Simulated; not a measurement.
# Mn2Au4, PBE: a self-consistent calculation at fixed positions

Program: an electronic-structure code (development build), plane waves with its own PAW datasets. The cell is strained, with displaced atoms. It was generated, and needn't be a real material.

## Input

Lengths are in Å, energies in eV and positions fractional. Keys for the starting density, mixing and convergence are left out.

```yaml
crystal:
  lattice:
    - [0.009315, 6.683437, 0.002545]
    - [3.340472, 0.004657, -0.000672]
    - [1.673423, 1.671563, -4.278557]
  atoms:
    - { symbol: Mn, position: [0.014249, 0.059269, 0.923943] }
    - { symbol: Mn, position: [0.554012, 0.008434, 0.975432] }
    - { symbol: Au, position: [0.151105, 0.354943, 0.319728] }
    - { symbol: Au, position: [0.712922, 0.341619, 0.244346] }
    - { symbol: Au, position: [0.262452, 0.638121, 0.633987] }
    - { symbol: Au, position: [0.842364, 0.718338, 0.681642] }
kpoints:
  mp_grid: { grid: [3, 6, 4], shift: [0.5, 0.5, 0.5] }
magnetization:
  spin_polarized: false
scf:
  occupations: { method: fermi_dirac }
  lower_state_search: "off"
hamiltonian:
  pseudopotentials: { kind: paw }
  xc: pbe
basis:
  ecutwfc: 420
```

## Result

- Free energy: -60388.2027 eV per cell, -10064.7004 eV per atom (its zero depends on the PAW datasets)
- Energy extrapolated to zero smearing: -60387.9817 eV per cell
- Valence electrons: 106
- k-points at the start of the run: 36
- Spin: not polarised

Electrons near each atom are the smooth valence density's integral over a sphere (radii in Å: Mn 1.40, Au 1.40). The spheres may overlap, only waves up to 11 Å⁻¹ are summed, and the values aren't ionic charges.

| Atom | Electrons |
|---|---|
| Mn 1 | 15.09 |
| Mn 2 | 14.44 |
| Au 3 | 18.18 |
| Au 4 | 18.11 |
| Au 5 | 18.25 |
| Au 6 | 18.33 |

Long-wave Fourier components of the smooth valence density, as its integral over the cell times exp(-iG·r), in electrons:

| h k l | d, Å | Re | Im |
|---|---|---|---|
| 1 0 0 | 6.227 | 14.5 | 3.30 |
| 1 0 1 | 4.338 | -3.82 | 19.5 |
| 0 0 1 | 4.279 | 1.42 | 3.87 |
| 2 0 0 | 3.114 | -12.7 | -12.6 |
| 0 1 1 | 3.112 | -6.12 | 0.11 |
| 2 0 1 | 3.112 | 3.31 | -2.37 |
| 0 1 0 | 3.111 | -3.63 | -3.09 |
| 1 0 -1 | 3.048 | -8.05 | 5.87 |
| 1 1 1 | 2.947 | -8.54 | -7.12 |
| 1 -1 0 | 2.940 | -4.56 | 8.58 |
| 1 1 0 | 2.649 | -2.07 | 6.21 |
| 1 -1 -1 | 2.645 | -1.60 | -9.75 |
| 2 1 1 | 2.366 | 44.2 | -0.75 |
| 2 -1 0 | 2.359 | 47.4 | 2.69 |

This state isn't known to be the ground state.
